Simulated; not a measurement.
# I6Ag2Pb2, r2SCAN: a self-consistent calculation at fixed positions

Program: an electronic-structure code (development build), plane waves with its own PAW datasets. The cell is a known structure type with other elements put in, at an estimated volume. It was generated, and needn't be a real material.

## Input

Lengths are in Å, energies in eV and positions fractional. Keys for the starting density, mixing and convergence are left out.

```yaml
crystal:
  lattice:
    - [4.57493, 0.0, 0.0]
    - [2.287465, -7.361928, 0.0]
    - [0.0, 0.0, -11.728637]
  atoms:
    - { symbol: I, position: [0.9224, 0.1552, 0.75] }
    - { symbol: I, position: [0.0776, 0.8448, 0.25] }
    - { symbol: Ag, position: [0.2489, 0.5022, 0.75] }
    - { symbol: Ag, position: [0.7511, 0.4978, 0.25] }
    - { symbol: I, position: [0.6436, 0.7128, 0.9435] }
    - { symbol: I, position: [0.3564, 0.2872, 0.4435] }
    - { symbol: I, position: [0.3564, 0.2872, 0.0565] }
    - { symbol: I, position: [0.6436, 0.7128, 0.5565] }
    - { symbol: Pb, position: [0.0, 0.0, 0.0] }
    - { symbol: Pb, position: [0.0, 0.0, 0.5] }
kpoints:
  mp_grid: { grid: [4, 3, 2], shift: [0.5, 0.5, 0.5] }
magnetization:
  spin_polarized: false
scf:
  occupations: { method: fermi_dirac }
  lower_state_search: "off"
hamiltonian:
  pseudopotentials: { kind: paw }
  xc: r2scan
basis:
  ecutwfc: 500
```

## Result

- Free energy: -84221.6549 eV per cell, -8422.1655 eV per atom (its zero depends on the PAW datasets)
- Energy extrapolated to zero smearing: -84221.6549 eV per cell
- Valence electrons: 168
- k-points at the start of the run: 6
- Spin: not polarised

Electrons near each atom are the smooth valence density's integral over a sphere (radii in Å: I 1.40, Ag 1.40, Pb 1.40). The spheres may overlap, only waves up to 11 Å⁻¹ are summed, and the values aren't ionic charges.

| Atom | Electrons |
|---|---|
| I 1 | 15.09 |
| I 2 | 15.09 |
| Ag 3 | 17.67 |
| Ag 4 | 17.67 |
| I 5 | 15.08 |
| I 6 | 15.08 |
| I 7 | 15.08 |
| I 8 | 15.08 |
| Pb 9 | 11.83 |
| Pb 10 | 11.83 |

Long-wave Fourier components of the smooth valence density, as its integral over the cell times exp(-iG·r), in electrons:

| h k l | d, Å | Re | Im |
|---|---|---|---|
| 0 1 0 | 7.362 | -7.55 | 0.00 |
| 0 1 1 | 6.235 | 4.04 | 0.00 |
| 0 1 -1 | 6.235 | -4.04 | 0.00 |
| 0 0 2 | 5.864 | 4.28 | 0.00 |
| 0 1 2 | 4.587 | 27.3 | 0.00 |
| 0 1 -2 | 4.587 | 27.3 | 0.00 |
| 1 0 0 | 4.369 | 10.6 | 0.00 |
| 1 1 0 | 4.369 | 10.6 | 0.00 |
| 1 0 1 | 4.094 | 4.40 | 0.00 |
| 1 0 -1 | 4.094 | -4.40 | 0.00 |
| 1 1 1 | 4.094 | -4.40 | 0.00 |
| 1 1 -1 | 4.094 | 4.40 | 0.00 |
| 0 2 0 | 3.681 | -4.66 | 0.00 |
| 0 2 1 | 3.512 | 29.1 | 0.00 |

This state isn't known to be the ground state.
